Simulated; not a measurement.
# SN2H6, PBE: a self-consistent calculation at fixed positions

Program: an electronic-structure code (development build), plane waves with its own PAW datasets. The system is an isolated atom, molecule or cluster in a periodic box.

## Input

Lengths are in Å, energies in eV and positions fractional. Keys for the starting density, mixing and convergence are left out.

```yaml
crystal:
  lattice:
    - [14.070472, 0.0, 0.0]
    - [0.0, 13.569737, 0.0]
    - [0.0, 0.0, 12.859977]
  atoms:
    - { symbol: S, position: [0.513805915, 0.45641369, 0.45551476] }
    - { symbol: "N", position: [0.566505942, 0.572740173, 0.457989318] }
    - { symbol: H, position: [0.526908864, 0.609947703, 0.530734451] }
    - { symbol: H, position: [0.629281036, 0.57528175, 0.483533266] }
    - { symbol: H, position: [0.554624442, 0.615601185, 0.405614323] }
    - { symbol: "N", position: [0.420247554, 0.434291603, 0.554350392] }
    - { symbol: H, position: [0.408461488, 0.503158119, 0.593695076] }
    - { symbol: H, position: [0.370718964, 0.428263556, 0.509144923] }
    - { symbol: H, position: [0.44357671, 0.384398815, 0.594385677] }
kpoints:
  mp_grid: { grid: [1, 1, 1], shift: [0.0, 0.0, 0.0] }
magnetization:
  spin_polarized: false
scf:
  occupations: { method: fermi_dirac }
  lower_state_search: "off"
hamiltonian:
  pseudopotentials: { kind: paw }
  xc: pbe
basis:
  ecutwfc: 420
```

## Result

- Free energy: -1759.7569 eV per cell, -195.5285 eV per atom (its zero depends on the PAW datasets)
- Energy extrapolated to zero smearing: -1759.6323 eV per cell
- Valence electrons: 22
- k-points at the start of the run: 1
- Spin: not polarised

Electrons near each atom are the smooth valence density's integral over a sphere (radii in Å: S 1.32, N 1.02, H 0.66). The spheres may overlap, only waves up to 11 Å⁻¹ are summed, and the values aren't ionic charges.

| Atom | Electrons |
|---|---|
| S 1 | 5.80 |
| N 2 | 5.65 |
| H 3 | 0.71 |
| H 4 | 1.11 |
| H 5 | 1.19 |
| N 6 | 5.73 |
| H 7 | 0.84 |
| H 8 | 1.18 |
| H 9 | 1.17 |

Long-wave Fourier components of the smooth valence density, as its integral over the cell times exp(-iG·r), in electrons:

| h k l | d, Å | Re | Im |
|---|---|---|---|
| 1 0 0 | 14.070 | -19.5 | -0.19 |
| 0 1 0 | 13.570 | -19.3 | -0.74 |
| 0 0 1 | 12.860 | -20.0 | -0.60 |
| 1 1 0 | 9.768 | 14.4 | 0.91 |
| 1 -1 0 | 9.768 | 19.7 | -0.38 |
| 1 0 1 | 9.492 | 19.8 | 0.80 |
| 1 0 -1 | 9.492 | 15.6 | -0.68 |
| 0 1 1 | 9.334 | 18.9 | 1.19 |
| 0 1 -1 | 9.334 | 16.3 | 0.03 |
| 1 1 1 | 7.778 | -16.1 | -1.55 |
| 1 1 -1 | 7.778 | -10.3 | 0.20 |
| 1 -1 1 | 7.778 | -18.8 | -0.15 |
| 1 -1 -1 | 7.778 | -17.3 | 0.91 |
| 2 0 0 | 7.035 | 13.2 | 0.01 |

This state isn't known to be the ground state.
